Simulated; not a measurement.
# Pr2Ir4, a composed functional: a self-consistent calculation at fixed positions

Program: an electronic-structure code (development build), plane waves with its own PAW datasets. The cell is strained, with displaced atoms. It was generated, and needn't be a real material.

## Input

Lengths are in Å, energies in eV and positions fractional. Keys for the starting density, mixing and convergence are left out.

```yaml
crystal:
  lattice:
    - [0.033584, 3.720847, 3.80587]
    - [3.952571, -0.073733, 3.913187]
    - [3.98536, 3.860953, -0.106522]
  atoms:
    - { symbol: Pr, position: [0.00965, 0.978151, 0.99544] }
    - { symbol: Pr, position: [0.263077, 0.257879, 0.244093] }
    - { symbol: Ir, position: [0.621798, 0.639104, 0.626525] }
    - { symbol: Ir, position: [0.144602, 0.642677, 0.620679] }
    - { symbol: Ir, position: [0.601975, 0.613567, 0.123183] }
    - { symbol: Ir, position: [0.63219, 0.127606, 0.635401] }
kpoints:
  mp_grid: { grid: [4, 4, 4], shift: [0.0, 0.5, 0.0] }
magnetization:
  spin_polarized: false
scf:
  occupations: { method: fermi_dirac }
  lower_state_search: "off"
hamiltonian:
  pseudopotentials: { kind: paw }
  xc: { exchange: b88, correlation: pbe }
basis:
  ecutwfc: 420
```

## Result

- Free energy: -61823.3741 eV per cell, -10303.8957 eV per atom (its zero depends on the PAW datasets)
- Energy extrapolated to zero smearing: -61822.9929 eV per cell
- Valence electrons: 94
- k-points at the start of the run: 32
- Spin: not polarised

Electrons near each atom are the smooth valence density's integral over a sphere (radii in Å: Pr 1.40, Ir 1.40). The spheres may overlap, only waves up to 11 Å⁻¹ are summed, and the values aren't ionic charges.

| Atom | Electrons |
|---|---|
| Pr 1 | 10.50 |
| Pr 2 | 10.48 |
| Ir 3 | 16.00 |
| Ir 4 | 16.00 |
| Ir 5 | 15.95 |
| Ir 6 | 15.93 |

Long-wave Fourier components of the smooth valence density, as the integral over the cell of the density times exp(-iG·r), in electrons:

| h k l | d, Å | Re | Im |
|---|---|---|---|
| 0 0 1 | 4.608 | -9.27 | 11.0 |
| 0 1 0 | 4.556 | -9.50 | 12.3 |
| 1 1 1 | 4.440 | -9.10 | -8.48 |
| 1 0 0 | 4.388 | -13.0 | 7.30 |
| 0 1 1 | 3.952 | -2.38 | 1.42 |
| 1 1 0 | 3.908 | 5.48 | 1.57 |
| 1 0 1 | 3.823 | -1.95 | -0.03 |
| 0 1 -1 | 2.812 | 9.80 | -2.93 |
| 1 2 1 | 2.780 | 8.90 | 3.20 |
| 1 0 -1 | 2.777 | 9.85 | -0.45 |
| 1 1 2 | 2.771 | 9.64 | -4.41 |
| 1 -1 0 | 2.724 | 9.23 | 0.89 |
| 2 1 1 | 2.660 | 8.72 | 4.44 |
| 0 1 2 | 2.397 | 14.0 | 15.7 |

This state isn't known to be the ground state. Spin polarisation was switched off, and a magnetic state may lie much lower.
